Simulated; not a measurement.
# K2GeCd6, HSE06: a self-consistent calculation at fixed positions

Program: an electronic-structure code (development build), plane waves with its own PAW datasets. The cell is a known structure type with other elements put in, at an estimated volume. It was generated, and needn't be a real material.

## Input

Lengths are in Å, energies in eV and positions fractional. Keys for the starting density, mixing and convergence are left out.

```yaml
crystal:
  lattice:
    - [3.230499, 5.595386, 0.0]
    - [-3.230499, 5.595386, 0.0]
    - [0.0, 0.0, 5.345844]
  atoms:
    - { symbol: K, position: [0.3333, 0.3334, 0.7] }
    - { symbol: K, position: [0.6667, 0.6666, 0.3] }
    - { symbol: Ge, position: [0.0, 0.0, 0.0] }
    - { symbol: Cd, position: [0.148, 0.704, 0.22] }
    - { symbol: Cd, position: [0.148, 0.148, 0.22] }
    - { symbol: Cd, position: [0.704, 0.148, 0.22] }
    - { symbol: Cd, position: [0.852, 0.296, 0.78] }
    - { symbol: Cd, position: [0.296, 0.852, 0.78] }
    - { symbol: Cd, position: [0.852, 0.852, 0.78] }
kpoints:
  mp_grid: { grid: [2, 2, 3], shift: [0, 0, 0] }
magnetization:
  spin_polarized: false
scf:
  occupations: { method: fermi_dirac }
hamiltonian:
  pseudopotentials: { kind: paw }
  xc: hse06
basis:
  ecutwfc: 420
```

## Result

The hybrid ran on the mesh above. Its free energy and density were then corrected to a 3×3×4 mesh, by adding the change that a PBE run showed between the two meshes.

- Free energy: -56903.6064 eV per cell, -6322.6229 eV per atom (its zero depends on the PAW datasets)
- Valence electrons: 152
- k-points at the start of the run: 6
- Spin: not polarised

Electrons near each atom are the smooth valence density's integral over a sphere (radii in Å: K 1.40, Ge 1.40, Cd 1.40). The spheres may overlap, only waves up to 11 Å⁻¹ are summed, and the values aren't ionic charges.

| Atom | Electrons |
|---|---|
| K 1 | 7.97 |
| K 2 | 7.97 |
| Ge 3 | 16.91 |
| Cd 4 | 19.25 |
| Cd 5 | 19.25 |
| Cd 6 | 19.25 |
| Cd 7 | 19.25 |
| Cd 8 | 19.25 |
| Cd 9 | 19.25 |

Long-wave Fourier components of the smooth valence density, as its integral over the cell times exp(-iG·r), in electrons:

| h k l | d, Å | Re | Im |
|---|---|---|---|
| 0 1 0 | 5.595 | 37.0 | 0.00 |
| 1 0 0 | 5.595 | 37.0 | 0.00 |
| 1 1 0 | 5.595 | 37.0 | 0.00 |
| 0 0 1 | 5.346 | 27.2 | 0.00 |
| 0 1 1 | 3.865 | 8.58 | 0.00 |
| 0 1 -1 | 3.865 | 27.8 | 0.00 |
| 1 0 1 | 3.865 | 8.59 | 0.00 |
| 1 0 -1 | 3.865 | 27.8 | 0.00 |
| 1 1 1 | 3.865 | 27.8 | 0.00 |
| 1 1 -1 | 3.865 | 8.59 | 0.00 |
| 1 2 0 | 3.231 | -3.70 | 0.00 |
| 1 -1 0 | 3.231 | -3.70 | 0.00 |
| 2 1 0 | 3.231 | -3.70 | 0.00 |
| 0 2 0 | 2.798 | -31.2 | 0.00 |

This state isn't known to be the ground state.
